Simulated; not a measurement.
# Ru2InDy, PBEsol: a self-consistent calculation at fixed positions

Program: an electronic-structure code (development build), plane waves with its own PAW datasets. The cell is a known structure type with other elements put in, then strained and with its atoms displaced. It was generated, and needn't be a real material.

## Input

Lengths are in Å, energies in eV and positions fractional. Keys for the starting density, mixing and convergence are left out.

```yaml
crystal:
  lattice:
    - [0.043169, 3.301941, 3.294993]
    - [3.332412, 0.005433, 3.332728]
    - [3.367191, 3.374456, -0.029346]
  atoms:
    - { symbol: Ru, position: [0.233479, 0.266599, 0.254842] }
    - { symbol: Ru, position: [0.752924, 0.737161, 0.758223] }
    - { symbol: In, position: [0.995324, 0.003843, 0.997385] }
    - { symbol: Dy, position: [0.495154, 0.507834, 0.5083] }
kpoints:
  mp_grid: { grid: [5, 5, 5], shift: [0.0, 0.0, 0.0] }
magnetization:
  spin_polarized: false
scf:
  occupations: { method: fermi_dirac }
  lower_state_search: "off"
hamiltonian:
  pseudopotentials: { kind: paw }
  xc: pbesol
basis:
  ecutwfc: 420
```

## Result

- Free energy: -27651.6787 eV per cell, -6912.9197 eV per atom (its zero depends on the PAW datasets)
- Energy extrapolated to zero smearing: -27651.3298 eV per cell
- Valence electrons: 65
- k-points at the start of the run: 63
- Spin: not polarised

Electrons near each atom are the smooth valence density's integral over a sphere (radii in Å: Ru 1.40, In 1.40, Dy 1.40). The spheres may overlap, only waves up to 11 Å⁻¹ are summed, and the values aren't ionic charges.

| Atom | Electrons |
|---|---|
| Ru 1 | 15.02 |
| Ru 2 | 15.02 |
| In 3 | 11.63 |
| Dy 4 | 18.16 |

Long-wave Fourier components of the smooth valence density, as its integral over the cell times exp(-iG·r), in electrons:

| h k l | d, Å | Re | Im |
|---|---|---|---|
| 0 0 1 | 3.898 | -5.41 | 0.92 |
| 1 1 1 | 3.853 | -5.13 | 1.24 |
| 0 1 0 | 3.845 | -7.81 | 0.53 |
| 1 0 0 | 3.787 | -4.20 | -0.12 |
| 1 0 1 | 3.334 | 0.75 | 0.05 |
| 1 1 0 | 3.328 | 0.73 | -0.87 |
| 0 1 1 | 3.328 | 0.74 | -0.33 |
| 1 1 2 | 2.383 | 31.2 | -1.82 |
| 0 1 -1 | 2.380 | 31.1 | 0.23 |
| 1 2 1 | 2.357 | 30.7 | -1.57 |
| 1 0 -1 | 2.350 | 30.7 | 2.15 |
| 2 1 1 | 2.332 | 30.5 | 0.36 |
| 1 -1 0 | 2.328 | 30.2 | 1.90 |
| 1 0 2 | 2.034 | -4.88 | 0.99 |

This state isn't known to be the ground state.
